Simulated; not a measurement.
# K4Pb2CdTl, revPBE: a self-consistent calculation at fixed positions

Program: an electronic-structure code (development build), plane waves with its own PAW datasets. The cell is a crystal's, with a point defect. It was generated, and needn't be a real material.

## Input

Lengths are in Å, energies in eV and positions fractional. Keys for the starting density, mixing and convergence are left out.

```yaml
crystal:
  lattice:
    - [-6.461239, 0.036505, -0.147228]
    - [0.149188, -4.247745, 5.332082]
    - [0.100563, 4.322423, 5.390721]
  atoms:
    - { symbol: K, position: [0.737459, 0.3248, 0.018955] }
    - { symbol: K, position: [0.256916, 0.024983, 0.311794] }
    - { symbol: K, position: [0.765969, 0.964815, 0.681301] }
    - { symbol: K, position: [0.261311, 0.708367, 0.935689] }
    - { symbol: Pb, position: [0.76092, 0.765752, 0.225511] }
    - { symbol: Pb, position: [0.26087, 0.234725, 0.775202] }
    - { symbol: Cd, position: [0.003266, 0.466995, 0.499737] }
    - { symbol: Tl, position: [0.4977, 0.489613, 0.50316] }
kpoints:
  mp_grid: { grid: [3, 3, 3], shift: [0.0, 0.0, 0.0] }
magnetization:
  spin_polarized: false
scf:
  occupations: { method: fermi_dirac }
  lower_state_search: "off"
hamiltonian:
  pseudopotentials: { kind: paw }
  xc: revpbe
basis:
  ecutwfc: 420
```

## Result

- Free energy: -49713.7677 eV per cell, -6214.2210 eV per atom (its zero depends on the PAW datasets)
- Energy extrapolated to zero smearing: -49713.7331 eV per cell
- Valence electrons: 97
- k-points at the start of the run: 14
- Spin: not polarised

Electrons near each atom are the smooth valence density's integral over a sphere (radii in Å: K 1.40, Pb 1.40, Cd 1.40, Tl 1.40). The spheres may overlap, only waves up to 11 Å⁻¹ are summed, and the values aren't ionic charges.

| Atom | Electrons |
|---|---|
| K 1 | 7.84 |
| K 2 | 7.84 |
| K 3 | 7.84 |
| K 4 | 7.84 |
| Pb 5 | 12.09 |
| Pb 6 | 12.18 |
| Cd 7 | 18.73 |
| Tl 8 | 11.36 |

Long-wave Fourier components of the smooth valence density, as its integral over the cell times exp(-iG·r), in electrons:

| h k l | d, Å | Re | Im |
|---|---|---|---|
| 0 0 1 | 6.739 | -17.2 | 2.14 |
| 0 1 0 | 6.646 | -17.1 | -3.44 |
| 1 0 0 | 6.456 | 6.29 | -0.55 |
| 0 1 1 | 5.357 | 33.8 | 3.26 |
| 1 -1 0 | 4.721 | 5.49 | 0.26 |
| 1 0 -1 | 4.708 | -20.3 | 1.57 |
| 1 0 1 | 4.616 | 3.93 | -0.25 |
| 1 1 0 | 4.546 | -16.9 | -2.06 |
| 0 1 -1 | 4.285 | 1.24 | 4.35 |
| 1 -1 -1 | 4.219 | 8.15 | -4.42 |
| 1 1 1 | 4.032 | 5.59 | 3.12 |
| 1 -1 1 | 3.590 | -11.5 | -4.96 |
| 1 1 -1 | 3.551 | 24.3 | -1.21 |
| 0 0 2 | 3.369 | 7.93 | 2.20 |

This state isn't known to be the ground state.
